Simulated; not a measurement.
# F5BaPb, a composed functional: a self-consistent calculation at fixed positions

Program: an electronic-structure code (development build), plane waves with its own PAW datasets. The cell is a crystal's, with a point defect. It was generated, and needn't be a real material.

## Input

Lengths are in Å, energies in eV and positions fractional. Keys for the starting density, mixing and convergence are left out.

```yaml
crystal:
  lattice:
    - [4.917234, -0.06851, -0.02236]
    - [-0.652799, 4.914052, 0.034409]
    - [-0.597593, -0.622572, 4.965143]
  atoms:
    - { symbol: F, position: [0.25211, 0.247734, 0.873249] }
    - { symbol: F, position: [0.851933, 0.277814, 0.266627] }
    - { symbol: F, position: [0.279217, 0.888453, 0.280862] }
    - { symbol: F, position: [0.74162, 0.143445, 0.741739] }
    - { symbol: F, position: [0.123049, 0.722856, 0.730655] }
    - { symbol: Ba, position: [0.496351, 0.494968, 0.483073] }
    - { symbol: Pb, position: [0.012329, 0.002817, 0.999713] }
kpoints:
  mp_grid: { grid: [4, 4, 4], shift: [0.0, 0.0, 0.0] }
magnetization:
  spin_polarized: false
scf:
  occupations: { method: fermi_dirac, width: 0.1131 }
  lower_state_search: "off"
hamiltonian:
  pseudopotentials: { kind: paw }
  xc: { exchange: r2scan, correlation: pbesol }
basis:
  ecutwfc: 500
```

## Result

- Free energy: -21969.9659 eV per cell, -3138.5666 eV per atom (its zero depends on the PAW datasets)
- Energy extrapolated to zero smearing: -21969.8998 eV per cell
- Valence electrons: 59
- k-points at the start of the run: 36
- Spin: not polarised

Electrons near each atom are the smooth valence density's integral over a sphere (radii in Å: F 0.96, Ba 1.40, Pb 1.40). The spheres may overlap, only waves up to 11 Å⁻¹ are summed, and the values aren't ionic charges.

| Atom | Electrons |
|---|---|
| F 1 | 6.92 |
| F 2 | 6.76 |
| F 3 | 6.79 |
| F 4 | 6.79 |
| F 5 | 6.78 |
| Ba 6 | 7.32 |
| Pb 7 | 12.87 |

Long-wave Fourier components of the smooth valence density, as its integral over the cell times exp(-iG·r), in electrons:

| h k l | d, Å | Re | Im |
|---|---|---|---|
| 0 0 1 | 4.966 | 5.75 | 4.12 |
| 0 1 0 | 4.869 | 11.1 | -7.74 |
| 1 0 0 | 4.819 | 11.2 | -6.55 |
| 1 -1 0 | 3.736 | -0.44 | -1.91 |
| 1 0 -1 | 3.725 | 11.4 | -5.80 |
| 0 1 -1 | 3.706 | 11.7 | -4.57 |
| 0 1 1 | 3.286 | 12.3 | -4.82 |
| 1 0 1 | 3.242 | 12.6 | -1.92 |
| 1 1 0 | 3.181 | 20.2 | -1.00 |
| 1 -1 -1 | 3.008 | 10.9 | -3.62 |
| 1 -1 1 | 2.964 | 9.16 | 3.80 |
| 1 1 -1 | 2.912 | 15.2 | 3.38 |
| 1 1 1 | 2.494 | -16.1 | -3.13 |
| 0 0 2 | 2.483 | -10.8 | 6.54 |

This state isn't known to be the ground state.
